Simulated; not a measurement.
# ReCd6K2, PBE: a self-consistent calculation at fixed positions

Program: an electronic-structure code (development build), plane waves with its own PAW datasets. The cell is a known structure type with other elements put in, at an estimated volume. It was generated, and needn't be a real material.

## Input

Lengths are in Å, energies in eV and positions fractional. Keys for the starting density, mixing and convergence are left out.

```yaml
crystal:
  lattice:
    - [3.382281, 5.85828, 0.0]
    - [-3.382281, 5.85828, 0.0]
    - [0.0, 0.0, 5.271118]
  atoms:
    - { symbol: Re, position: [0.0, 0.0, 0.0] }
    - { symbol: Cd, position: [0.3254, 0.8373, 0.2299] }
    - { symbol: Cd, position: [0.8373, 0.3254, 0.2299] }
    - { symbol: Cd, position: [0.8373, 0.8373, 0.2299] }
    - { symbol: Cd, position: [0.1627, 0.1627, 0.7701] }
    - { symbol: Cd, position: [0.1627, 0.6746, 0.7701] }
    - { symbol: Cd, position: [0.6746, 0.1627, 0.7701] }
    - { symbol: K, position: [0.3333, 0.3334, 0.2955] }
    - { symbol: K, position: [0.6667, 0.6666, 0.7045] }
kpoints:
  mp_grid: { grid: [3, 3, 4], shift: [0.0, 0.0, 0.0] }
magnetization:
  spin_polarized: false
scf:
  occupations: { method: fermi_dirac }
  lower_state_search: "off"
hamiltonian:
  pseudopotentials: { kind: paw }
  xc: pbe
basis:
  ecutwfc: 420
```

## Result

- Free energy: -63459.3185 eV per cell, -7051.0354 eV per atom (its zero depends on the PAW datasets)
- Energy extrapolated to zero smearing: -63459.2778 eV per cell
- Valence electrons: 153
- k-points at the start of the run: 14
- Spin: not polarised

Electrons near each atom are the smooth valence density's integral over a sphere (radii in Å: Re 1.40, Cd 1.40, K 1.40). The spheres may overlap, only waves up to 11 Å⁻¹ are summed, and the values aren't ionic charges.

| Atom | Electrons |
|---|---|
| Re 1 | 15.08 |
| Cd 2 | 19.09 |
| Cd 3 | 19.09 |
| Cd 4 | 19.09 |
| Cd 5 | 19.09 |
| Cd 6 | 19.09 |
| Cd 7 | 19.09 |
| K 8 | 7.93 |
| K 9 | 7.93 |

Long-wave Fourier components of the smooth valence density, as its integral over the cell times exp(-iG·r), in electrons:

| h k l | d, Å | Re | Im |
|---|---|---|---|
| 0 1 0 | 5.858 | 26.3 | 0.00 |
| 1 0 0 | 5.858 | 26.3 | 0.00 |
| 1 1 0 | 5.858 | 26.3 | 0.00 |
| 0 0 1 | 5.271 | 21.4 | 0.00 |
| 0 1 1 | 3.918 | 29.7 | 0.00 |
| 0 1 -1 | 3.918 | -0.57 | 0.00 |
| 1 0 1 | 3.918 | 29.7 | 0.00 |
| 1 0 -1 | 3.918 | -0.57 | 0.00 |
| 1 1 1 | 3.918 | -0.57 | 0.00 |
| 1 1 -1 | 3.918 | 29.7 | 0.00 |
| 1 -1 0 | 3.382 | -8.19 | 0.00 |
| 1 2 0 | 3.382 | -8.19 | 0.00 |
| 2 1 0 | 3.382 | -8.19 | 0.00 |
| 0 2 0 | 2.929 | -36.4 | 0.00 |

This state isn't known to be the ground state.
